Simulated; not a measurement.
# Mg12O12, PBE +U: a self-consistent calculation at fixed positions

Program: an electronic-structure code (development build), plane waves with its own PAW datasets. The cell is a crystal's, with a point defect. It was generated, and needn't be a real material.

## Input

Lengths are in Å, energies in eV and positions fractional. Keys for the starting density, mixing and convergence are left out.

```yaml
crystal:
  lattice:
    - [0.0, 4.24725384, 4.24725384]
    - [4.24725384, 0.0, 4.24725384]
    - [6.37088076, 6.37088076, 0.0]
  atoms:
    - { symbol: Mg, position: [0.0, 0.0, 0.0] }
    - { symbol: Mg, position: [0.0, 0.0, 0.333333333] }
    - { symbol: Mg, position: [0.007551295, 0.007551295, 0.66163247] }
    - { symbol: Mg, position: [0.007551295, 0.492448705, 0.005034197] }
    - { symbol: Mg, position: [0.0, 0.5, 0.333333333] }
    - { symbol: Mg, position: [0.007551295, 0.492448705, 0.66163247] }
    - { symbol: Mg, position: [0.492448705, 0.007551295, 0.005034197] }
    - { symbol: Mg, position: [0.5, 0.0, 0.333333333] }
    - { symbol: Mg, position: [0.492448705, 0.007551295, 0.66163247] }
    - { symbol: Mg, position: [0.492448705, 0.492448705, 0.005034197] }
    - { symbol: Mg, position: [0.5, 0.5, 0.333333333] }
    - { symbol: Mg, position: [0.5, 0.5, 0.666666667] }
    - { symbol: O, position: [0.25, 0.25, 0.166666667] }
    - { symbol: O, position: [0.25, 0.25, 0.5] }
    - { symbol: O, position: [0.25, 0.25, 0.833333333] }
    - { symbol: O, position: [0.25, 0.75, 0.166666667] }
    - { symbol: O, position: [0.25, 0.75, 0.5] }
    - { symbol: O, position: [0.25, 0.75, 0.833333333] }
    - { symbol: O, position: [0.75, 0.25, 0.166666667] }
    - { symbol: O, position: [0.75, 0.25, 0.5] }
    - { symbol: O, position: [0.75, 0.25, 0.833333333] }
    - { symbol: O, position: [0.75, 0.75, 0.166666667] }
    - { symbol: O, position: [0.75, 0.75, 0.5] }
    - { symbol: O, position: [0.75, 0.75, 0.833333333], spin: 1.0 }
kpoints:
  mp_grid: { grid: [4, 4, 3], shift: [0.0, 0.0, 0.0] }
magnetization:
  spin_polarized: true
scf:
  occupations: { method: fermi_dirac }
hamiltonian:
  pseudopotentials: { kind: paw }
  xc: pbe
  hubbard:
    projectors: all-electron-ortho-atomic
    sites: [{ species: O, l: p, u_eff: 8.11 }]
basis:
  ecutwfc: 420
total_charge: 1
```

## Result

- Free energy: -29916.4777 eV per cell, -1246.5199 eV per atom (its zero depends on the PAW datasets)
- Energy extrapolated to zero smearing: -29916.4777 eV per cell
- Valence electrons: 191
- k-points at the start of the run: 26 (the crystal's symmetry wasn't imposed)
- Spin: collinear
- Total spin moment of the cell: about 1.0 μB

Electrons near each atom are the smooth valence density's integral over a sphere (radii in Å: Mg 1.40, O 0.95). The spheres may overlap, only waves up to 11 Å⁻¹ are summed, and the values aren't ionic charges. The spin moments are the program's own, from other spheres that don't overlap.

| Atom | Electrons | Spin moment, μB |
|---|---|---|
| Mg 1 | 9.55 | 0.00 |
| Mg 2 | 9.54 | 0.00 |
| Mg 3 | 9.54 | 0.00 |
| Mg 4 | 9.54 | 0.00 |
| Mg 5 | 9.53 | 0.00 |
| Mg 6 | 9.54 | 0.00 |
| Mg 7 | 9.54 | 0.00 |
| Mg 8 | 9.53 | 0.00 |
| Mg 9 | 9.54 | 0.00 |
| Mg 10 | 9.54 | 0.00 |
| Mg 11 | 9.54 | 0.00 |
| Mg 12 | 9.55 | 0.00 |
| O 13 | 5.88 | 0.00 |
| O 14 | 5.88 | 0.00 |
| O 15 | 5.86 | 0.00 |
| O 16 | 5.85 | 0.01 |
| O 17 | 5.85 | 0.01 |
| O 18 | 5.86 | 0.00 |
| O 19 | 5.85 | 0.01 |
| O 20 | 5.85 | 0.01 |
| O 21 | 5.86 | 0.00 |
| O 22 | 5.85 | 0.01 |
| O 23 | 5.85 | 0.01 |
| O 24 | 5.54 | 0.81 |

Long-wave Fourier components of the smooth valence density, as its integral over the cell times exp(-iG·r), in electrons:

| h k l | d, Å | Re | Im |
|---|---|---|---|
| 0 0 1 | 7.356 | -0.89 | -1.55 |
| 1 1 1 | 5.202 | 1.12 | 1.94 |
| 0 1 1 | 4.904 | 1.11 | -0.64 |
| 1 0 1 | 4.904 | 1.11 | -0.64 |
| 0 1 0 | 4.904 | 0.00 | -2.79 |
| 1 0 0 | 4.904 | 0.00 | -2.79 |
| 1 1 2 | 4.247 | -1.28 | 2.22 |
| 1 1 0 | 4.247 | 0.34 | 0.00 |
| 0 0 2 | 3.678 | 1.39 | -2.40 |
| 0 1 2 | 3.568 | -0.28 | -0.16 |
| 1 0 2 | 3.568 | -0.28 | -0.16 |
| 0 1 -1 | 3.568 | -1.35 | -0.78 |
| 1 0 -1 | 3.568 | -1.35 | -0.78 |
| 1 1 3 | 3.003 | -0.05 | 0.00 |

This state isn't known to be the ground state.
